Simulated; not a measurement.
# Sb4V2O10, LDA: a self-consistent calculation at fixed positions

Program: an electronic-structure code (development build), plane waves with its own PAW datasets. The cell is strained, with displaced atoms. It was generated, and needn't be a real material.

## Input

Lengths are in Å, energies in eV and positions fractional. Keys for the starting density, mixing and convergence are left out.

```yaml
crystal:
  lattice:
    - [8.86104234, 2.30329185, 0.11110981]
    - [8.90278323, -2.45997261, 0.0194608]
    - [0.44776035, -0.10905651, -5.44428426]
  atoms:
    - { symbol: Sb, position: [0.87674764, 0.44397772, 0.84525852], spin: 0.0 }
    - { symbol: Sb, position: [0.55653588, 0.11876268, 0.65359787], spin: 0.0 }
    - { symbol: Sb, position: [0.12183455, 0.55546971, 0.15228801], spin: 0.0 }
    - { symbol: Sb, position: [0.4441527, 0.87595916, 0.33959562], spin: 0.0 }
    - { symbol: V, position: [0.36683847, 0.63126676, 0.74700223], spin: 2.0 }
    - { symbol: V, position: [0.6358073, 0.36542965, 0.25161188], spin: 2.0 }
    - { symbol: O, position: [0.03866563, 0.96117527, 0.74835779], spin: 0.0 }
    - { symbol: O, position: [0.95111986, 0.04635198, 0.25109416], spin: 0.0 }
    - { symbol: O, position: [0.57165297, 0.56983111, 0.97288105], spin: 0.0 }
    - { symbol: O, position: [0.43051824, 0.42598798, 0.5252213], spin: 0.0 }
    - { symbol: O, position: [0.43471817, 0.41881245, 0.02312161], spin: 0.0 }
    - { symbol: O, position: [0.58014588, 0.5595208, 0.47895764], spin: 0.0 }
    - { symbol: O, position: [0.61569803, 0.79218729, 0.6485987], spin: 0.0 }
    - { symbol: O, position: [0.21209684, 0.37828177, 0.8427131], spin: 0.0 }
    - { symbol: O, position: [0.38104237, 0.21099429, 0.3545088], spin: 0.0 }
    - { symbol: O, position: [0.78637304, 0.63092281, 0.14091359], spin: 0.0 }
kpoints:
  mp_grid: { grid: [4, 4, 4], shift: [0.0, 0.0, 0.0] }
magnetization:
  spin_polarized: true
scf:
  occupations: { method: fermi_dirac, width: 0.0117 }
hamiltonian:
  pseudopotentials: { kind: paw }
  xc: lda
basis:
  ecutwfc: 420
```

## Result

- Free energy: -36618.0867 eV per cell, -2288.6304 eV per atom (its zero depends on the PAW datasets)
- Energy extrapolated to zero smearing: -36618.0867 eV per cell
- Valence electrons: 146
- k-points at the start of the run: 36
- Spin: collinear
- Total spin moment of the cell: about 0.0 μB

Electrons near each atom are the smooth valence density's integral over a sphere (radii in Å: Sb 1.40, V 1.40, O 0.95). The spheres may overlap, only waves up to 11 Å⁻¹ are summed, and the values aren't ionic charges. The spin moments are the program's own, from other spheres that don't overlap.

| Atom | Electrons | Spin moment, μB |
|---|---|---|
| Sb 1 | 13.49 | 0.00 |
| Sb 2 | 13.58 | 0.00 |
| Sb 3 | 13.46 | 0.00 |
| Sb 4 | 13.40 | 0.00 |
| V 5 | 14.07 | 0.55 |
| V 6 | 14.35 | -0.52 |
| O 7 | 5.72 | -0.06 |
| O 8 | 5.82 | 0.05 |
| O 9 | 5.77 | 0.00 |
| O 10 | 5.75 | 0.00 |
| O 11 | 5.75 | 0.00 |
| O 12 | 5.75 | 0.00 |
| O 13 | 5.77 | 0.00 |
| O 14 | 5.74 | 0.00 |
| O 15 | 5.80 | 0.00 |
| O 16 | 5.73 | 0.00 |

Long-wave Fourier components of the smooth valence density, as its integral over the cell times exp(-iG·r), in electrons:

| h k l | d, Å | Re | Im |
|---|---|---|---|
| 1 1 0 | 8.857 | 6.61 | 0.37 |
| 0 0 1 | 5.444 | -0.07 | 0.55 |
| 1 1 1 | 4.800 | -0.72 | -0.42 |
| 0 1 0 | 4.614 | -32.4 | -0.76 |
| 1 0 0 | 4.580 | -32.9 | 1.01 |
| 1 1 -1 | 4.492 | -0.67 | -0.16 |
| 2 2 0 | 4.428 | 7.64 | -0.69 |
| 1 2 0 | 3.732 | 13.1 | -0.90 |
| 2 1 0 | 3.680 | 13.7 | 0.65 |
| 0 1 1 | 3.623 | -25.1 | 0.03 |
| 2 2 1 | 3.567 | -0.62 | 0.68 |
| 1 0 -1 | 3.537 | 22.0 | 0.21 |
| 1 0 1 | 3.474 | 25.4 | 0.24 |
| 0 1 -1 | 3.425 | -21.7 | 1.24 |

This state isn't known to be the ground state.
